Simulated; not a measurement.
# S2KPd2, r2SCANh: a self-consistent calculation at fixed positions

Program: an electronic-structure code (development build), plane waves with its own PAW datasets. The cell is a known structure type with other elements put in, then strained and with its atoms displaced. It was generated, and needn't be a real material.

## Input

Lengths are in Å, energies in eV and positions fractional. Keys for the starting density, mixing and convergence are left out.

```yaml
crystal:
  lattice:
    - [0.007778, 3.908545, -0.01625]
    - [3.826613, 0.007778, 0.003152]
    - [1.911863, 1.985657, -6.583407]
  atoms:
    - { symbol: S, position: [0.366607, 0.36967, 0.277406] }
    - { symbol: S, position: [0.636253, 0.65087, 0.732597] }
    - { symbol: K, position: [0.001086, 0.000638, 0.002881] }
    - { symbol: Pd, position: [0.739572, 0.240197, 0.499545], spin: 1.0 }
    - { symbol: Pd, position: [0.243428, 0.759154, 0.501482], spin: 1.0 }
kpoints:
  mp_grid: { grid: [5, 5, 3], shift: [0, 0, 0] }
magnetization:
  spin_polarized: true
scf:
  occupations: { method: fermi_dirac }
hamiltonian:
  pseudopotentials: { kind: paw }
  xc: r2scanh
basis:
  ecutwfc: 500
```

## Result

- Free energy: -17326.6596 eV per cell, -3465.3319 eV per atom (its zero depends on the PAW datasets)
- Energy extrapolated to zero smearing: -17326.6335 eV per cell
- Valence electrons: 57
- k-points at the start of the run: 38
- Spin: collinear
- Total spin moment of the cell: about 2.6 μB

Electrons near each atom are the smooth valence density's integral over a sphere (radii in Å: S 1.32, K 1.40, Pd 1.40). The spheres may overlap, only waves up to 11 Å⁻¹ are summed, and the values aren't ionic charges. The spin moments are the program's own, from other spheres that don't overlap.

| Atom | Electrons | Spin moment, μB |
|---|---|---|
| S 1 | 5.46 | 0.38 |
| S 2 | 5.42 | 0.39 |
| K 3 | 7.84 | 0.02 |
| Pd 4 | 17.47 | 0.74 |
| Pd 5 | 17.47 | 0.74 |

Long-wave Fourier components of the smooth valence density, as its integral over the cell times exp(-iG·r), in electrons:

| h k l | d, Å | Re | Im |
|---|---|---|---|
| 0 0 1 | 6.577 | -26.3 | 0.01 |
| 1 0 1 | 3.755 | 1.83 | 0.05 |
| 1 0 0 | 3.738 | 0.92 | -0.01 |
| 0 1 0 | 3.676 | 3.07 | 0.27 |
| 0 1 1 | 3.673 | -0.57 | 0.32 |
| 0 0 2 | 3.288 | 24.5 | 0.02 |
| 1 0 2 | 2.930 | 8.49 | -0.53 |
| 1 0 -1 | 2.905 | 9.04 | 0.16 |
| 0 1 -1 | 2.885 | 7.70 | -0.07 |
| 0 1 2 | 2.881 | 10.3 | -0.69 |
| 1 1 1 | 2.740 | -12.5 | -1.73 |
| 1 -1 0 | 2.729 | -12.5 | -0.87 |
| 1 1 2 | 2.533 | 23.7 | 0.84 |
| 1 -1 1 | 2.527 | 23.5 | 0.86 |

This state isn't known to be the ground state.
